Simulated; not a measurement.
# ScFAg2, r2SCAN: a self-consistent calculation at fixed positions

Program: an electronic-structure code (development build), plane waves with its own PAW datasets. The cell is a known structure type with other elements put in, at an estimated volume, with no exact symmetry. It was generated, and needn't be a real material.

## Input

Lengths are in Å, energies in eV and positions fractional. Keys for the starting density, mixing and convergence are left out.

```yaml
crystal:
  lattice:
    - [0.0241438, 3.19458989, 3.22982898]
    - [3.109666, 0.03592399, 3.21804778]
    - [3.10661594, 3.17975963, 0.03897405]
  atoms:
    - { symbol: Sc, position: [0.502472, 0.451345, 0.529846] }
    - { symbol: F, position: [0.941991, 0.916219, 0.081181] }
    - { symbol: Ag, position: [0.315673, 0.19473, 0.231366] }
    - { symbol: Ag, position: [0.823743, 0.716882, 0.733279] }
kpoints:
  mp_grid: { grid: [5, 5, 5], shift: [0.5, 0.5, 0.0] }
magnetization:
  spin_polarized: false
scf:
  occupations: { method: methfessel_paxton, width: 0.0558 }
  lower_state_search: "off"
hamiltonian:
  pseudopotentials: { kind: paw }
  xc: r2scan
basis:
  ecutwfc: 500
```

## Result

- Free energy: -18156.2773 eV per cell, -4539.0693 eV per atom (its zero depends on the PAW datasets)
- Energy extrapolated to zero smearing: -18156.2774 eV per cell
- Valence electrons: 56
- k-points at the start of the run: 63
- Spin: not polarised

Electrons near each atom are the smooth valence density's integral over a sphere (radii in Å: Sc 1.40, F 0.96, Ag 1.40). The spheres may overlap, only waves up to 11 Å⁻¹ are summed, and the values aren't ionic charges.

| Atom | Electrons |
|---|---|
| Sc 1 | 9.67 |
| F 2 | 6.68 |
| Ag 3 | 18.23 |
| Ag 4 | 18.23 |

Long-wave Fourier components of the smooth valence density, as its integral over the cell times exp(-iG·r), in electrons:

| h k l | d, Å | Re | Im |
|---|---|---|---|
| 1 1 1 | 3.682 | -4.61 | 1.60 |
| 1 0 0 | 3.644 | -0.97 | 1.90 |
| 0 1 0 | 3.627 | 0.15 | 1.34 |
| 0 0 1 | 3.623 | -1.70 | -1.53 |
| 1 1 0 | 3.204 | -16.1 | 10.4 |
| 1 0 1 | 3.169 | -12.9 | 6.26 |
| 0 1 1 | 3.096 | -11.9 | -8.88 |
| 2 1 1 | 2.271 | 25.3 | -5.59 |
| 1 2 1 | 2.236 | 25.6 | 9.70 |
| 0 1 -1 | 2.235 | 25.3 | 9.26 |
| 1 1 2 | 2.222 | 28.1 | 0.21 |
| 1 0 -1 | 2.217 | 23.7 | -5.72 |
| 1 -1 0 | 2.207 | 23.0 | -14.6 |
| 2 2 1 | 1.938 | 0.63 | 1.48 |

This state isn't known to be the ground state.
